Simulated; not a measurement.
# CoBNb, r2SCAN: a self-consistent calculation at fixed positions

Program: an electronic-structure code (development build), plane waves with its own PAW datasets. The system is an isolated atom, molecule or cluster in a periodic box.

## Input

Lengths are in Å, energies in eV and positions fractional. Keys for the starting density, mixing and convergence are left out.

```yaml
crystal:
  lattice:
    - [11.602277, 0.0, 0.0]
    - [0.0, 11.602277, 0.0]
    - [0.0, 0.0, 11.602277]
  atoms:
    - { symbol: Co, position: [0.5, 0.5, 0.5], spin: 3 }
    - { symbol: B, position: [0.40779255, 0.5, 0.634349423] }
    - { symbol: Nb, position: [0.568496962, 0.636009196, 0.678656147], spin: 1 }
kpoints:
  mp_grid: { grid: [1, 1, 1], shift: [0.0, 0.0, 0.0] }
magnetization:
  spin_polarized: true
scf:
  occupations: { method: fermi_dirac }
hamiltonian:
  pseudopotentials: { kind: paw }
  xc: r2scan
basis:
  ecutwfc: 500
```

## Result

- Free energy: -9840.3010 eV per cell, -3280.1003 eV per atom (its zero depends on the PAW datasets)
- Energy extrapolated to zero smearing: -9840.2965 eV per cell
- Valence electrons: 33
- k-points at the start of the run: 1
- Spin: collinear
- Total spin moment of the cell: about -3.0 μB

Electrons near each atom are the smooth valence density's integral over a sphere (radii in Å: Co 1.39, B 1.15, Nb 1.40). The spheres may overlap, only waves up to 11 Å⁻¹ are summed, and the values aren't ionic charges. The spin moments are the program's own, from other spheres that don't overlap.

| Atom | Electrons | Spin moment, μB |
|---|---|---|
| Co 1 | 16.26 | 1.57 |
| B 2 | 2.39 | -0.25 |
| Nb 3 | 11.12 | -2.15 |

Long-wave Fourier components of the smooth valence density, as its integral over the cell times exp(-iG·r), in electrons:

| h k l | d, Å | Re | Im |
|---|---|---|---|
| 0 0 1 | 11.602 | -23.9 | 13.3 |
| 0 1 0 | 11.602 | -27.6 | 9.19 |
| 1 0 0 | 11.602 | -30.1 | 3.36 |
| 0 1 1 | 8.204 | 13.6 | -13.0 |
| 0 1 -1 | 8.204 | 29.1 | 5.18 |
| 1 0 1 | 8.204 | 19.2 | -12.5 |
| 1 0 -1 | 8.204 | 25.4 | 10.2 |
| 1 1 0 | 8.204 | 21.9 | -9.66 |
| 1 -1 0 | 8.204 | 29.0 | 6.32 |
| 1 1 1 | 6.699 | -10.2 | 8.58 |
| 1 1 -1 | 6.699 | -27.0 | -0.89 |
| 1 -1 1 | 6.699 | -26.8 | 7.73 |
| 1 -1 -1 | 6.699 | -16.5 | -13.7 |
| 0 0 2 | 5.801 | 8.67 | -10.9 |

This state isn't known to be the ground state.
